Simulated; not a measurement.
# CaMgC2O6, PBEsol: a self-consistent calculation at fixed positions

Program: an electronic-structure code (development build), plane waves with its own PAW datasets. The cell matches entry 9001004 of the Crystallography Open Database, at 1.043 times its volume per atom.

## Input

Lengths are in Å, energies in eV and positions fractional. Keys for the starting density, mixing and convergence are left out.

```yaml
crystal:
  lattice:
    - [4.875128, 0.0, 0.0]
    - [-2.437564, 4.221987, 0.0]
    - [-2.437564, 1.407326, 5.40971]
  atoms:
    - { symbol: Ca, position: [0.0, 0.0, 0.0] }
    - { symbol: Mg, position: [0.5, 0.5, 0.5] }
    - { symbol: C, position: [0.24289, 0.75711, 0.72867] }
    - { symbol: C, position: [0.75711, 0.24289, 0.27133] }
    - { symbol: O, position: [0.49193, 0.72067, 0.73179] }
    - { symbol: O, position: [0.27933, 0.03947, 0.73179] }
    - { symbol: O, position: [0.96053, 0.50807, 0.73179] }
    - { symbol: O, position: [0.50807, 0.27933, 0.26821] }
    - { symbol: O, position: [0.72067, 0.96053, 0.26821] }
    - { symbol: O, position: [0.03947, 0.49193, 0.26821] }
kpoints:
  mp_grid: { grid: [5, 5, 4], shift: [0.5, 0.5, 0.0] }
magnetization:
  spin_polarized: false
scf:
  occupations: { method: fermi_dirac }
  lower_state_search: "off"
hamiltonian:
  pseudopotentials: { kind: paw }
  xc: pbesol
basis:
  ecutwfc: 420
```

## Result

- Free energy: -7571.1380 eV per cell, -757.1138 eV per atom (its zero depends on the PAW datasets)
- Energy extrapolated to zero smearing: -7571.1380 eV per cell
- Valence electrons: 64
- k-points at the start of the run: 51
- Spin: not polarised

Electrons near each atom are the smooth valence density's integral over a sphere (radii in Å: Ca 1.40, Mg 1.40, C 1.06, O 0.95). The spheres may overlap, only waves up to 11 Å⁻¹ are summed, and the values aren't ionic charges.

| Atom | Electrons |
|---|---|
| Ca 1 | 8.45 |
| Mg 2 | 9.42 |
| C 3 | 5.75 |
| C 4 | 5.75 |
| O 5 | 5.94 |
| O 6 | 5.94 |
| O 7 | 5.94 |
| O 8 | 5.94 |
| O 9 | 5.94 |
| O 10 | 5.94 |

Long-wave Fourier components of the smooth valence density, as its integral over the cell times exp(-iG·r), in electrons:

| h k l | d, Å | Re | Im |
|---|---|---|---|
| 0 0 1 | 5.410 | -5.34 | 0.00 |
| 0 1 0 | 4.086 | -2.97 | 0.00 |
| 1 0 0 | 4.086 | -2.97 | 0.00 |
| 1 -1 -1 | 4.086 | -2.97 | 0.00 |
| 0 1 1 | 3.745 | 1.83 | 0.00 |
| 1 0 -1 | 3.745 | 1.83 | 0.00 |
| 1 -1 0 | 3.745 | 1.83 | 0.00 |
| 0 1 -1 | 2.925 | 23.3 | 0.00 |
| 1 0 1 | 2.925 | 23.3 | 0.00 |
| 1 -1 -2 | 2.925 | 23.3 | 0.00 |
| 0 0 2 | 2.705 | -16.0 | 0.00 |
| 1 0 -2 | 2.573 | 2.08 | 0.00 |
| 1 -1 1 | 2.573 | 2.08 | 0.00 |
| 0 1 2 | 2.573 | 2.08 | 0.00 |

This state isn't known to be the ground state.
